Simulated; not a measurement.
# H4O4Pb4Br4, a composed functional: a self-consistent calculation at fixed positions

Program: an electronic-structure code (development build), plane waves with its own PAW datasets. The cell is disordered. It was generated, and needn't be a real material.

## Input

Lengths are in Å, energies in eV and positions fractional. Keys for the starting density, mixing and convergence are left out.

```yaml
crystal:
  lattice:
    - [7.675153, 0.029205, 1.365837]
    - [-0.93539, 6.174944, 0.87418]
    - [-0.144864, 0.721519, 7.324884]
  atoms:
    - { symbol: H, position: [0.776424, 0.312018, 0.579643] }
    - { symbol: H, position: [0.659066, 0.258392, 0.808176] }
    - { symbol: H, position: [0.621041, 0.371075, 0.443949] }
    - { symbol: H, position: [0.403639, 0.266258, 0.500066] }
    - { symbol: O, position: [0.920395, 0.307402, 0.779574] }
    - { symbol: O, position: [0.928722, 0.651375, 0.540936] }
    - { symbol: O, position: [0.429875, 0.119191, 0.994973] }
    - { symbol: O, position: [0.543844, 0.298895, 0.194477] }
    - { symbol: Pb, position: [0.258287, 0.944151, 0.39136] }
    - { symbol: Pb, position: [0.286859, 0.475521, 0.741356] }
    - { symbol: Pb, position: [0.984592, 0.330275, 0.260557] }
    - { symbol: Pb, position: [0.105853, 0.914964, 0.871358] }
    - { symbol: Br, position: [0.713112, 0.750007, 0.263399] }
    - { symbol: Br, position: [0.732918, 0.603045, 0.885025] }
    - { symbol: Br, position: [0.54548, 0.969091, 0.675798] }
    - { symbol: Br, position: [0.37517, 0.643874, 0.106639] }
kpoints:
  mp_grid: { grid: [3, 3, 3], shift: [0.5, 0.5, 0.5] }
magnetization:
  spin_polarized: false
scf:
  occupations: { method: fermi_dirac }
  lower_state_search: "off"
hamiltonian:
  pseudopotentials: { kind: paw }
  xc:
    exchange: { pbe: { weight: 1.0, kappa: 1.142, mu: 0.1246 } }
    correlation: pbe
basis:
  ecutwfc: 420
```

## Result

- Free energy: -60183.4134 eV per cell, -3761.4633 eV per atom (its zero depends on the PAW datasets)
- Energy extrapolated to zero smearing: -60183.2001 eV per cell
- Valence electrons: 112
- k-points at the start of the run: 14
- Spin: not polarised

Electrons near each atom are the smooth valence density's integral over a sphere (radii in Å: H 0.66, O 0.95, Pb 1.40, Br 1.40). The spheres may overlap, only waves up to 11 Å⁻¹ are summed, and the values aren't ionic charges.

| Atom | Electrons |
|---|---|
| H 1 | 0.42 |
| H 2 | 0.35 |
| H 3 | 0.41 |
| H 4 | 0.47 |
| O 5 | 5.24 |
| O 6 | 5.21 |
| O 7 | 5.23 |
| O 8 | 5.20 |
| Pb 9 | 11.76 |
| Pb 10 | 11.75 |
| Pb 11 | 11.69 |
| Pb 12 | 11.74 |
| Br 13 | 5.85 |
| Br 14 | 5.78 |
| Br 15 | 5.90 |
| Br 16 | 5.90 |

Long-wave Fourier components of the smooth valence density, as its integral over the cell times exp(-iG·r), in electrons:

| h k l | d, Å | Re | Im |
|---|---|---|---|
| 1 0 0 | 7.600 | 3.94 | -15.1 |
| 0 0 1 | 7.022 | 4.40 | 3.58 |
| 0 1 0 | 6.047 | -2.47 | -0.48 |
| 1 0 1 | 5.729 | 0.51 | 2.65 |
| 0 1 1 | 5.316 | -6.11 | -5.12 |
| 1 -1 0 | 5.154 | -6.89 | -10.6 |
| 1 0 -1 | 4.729 | -9.86 | -2.94 |
| 1 1 0 | 4.399 | -1.74 | -11.0 |
| 1 1 1 | 4.361 | -5.72 | 5.80 |
| 1 -1 -1 | 4.352 | 9.72 | -3.34 |
| 0 1 -1 | 4.087 | 3.93 | -1.00 |
| 1 -1 1 | 3.982 | 3.83 | 3.35 |
| 2 0 0 | 3.800 | 2.25 | 6.21 |
| 2 0 1 | 3.644 | 6.45 | -10.3 |

This state isn't known to be the ground state.
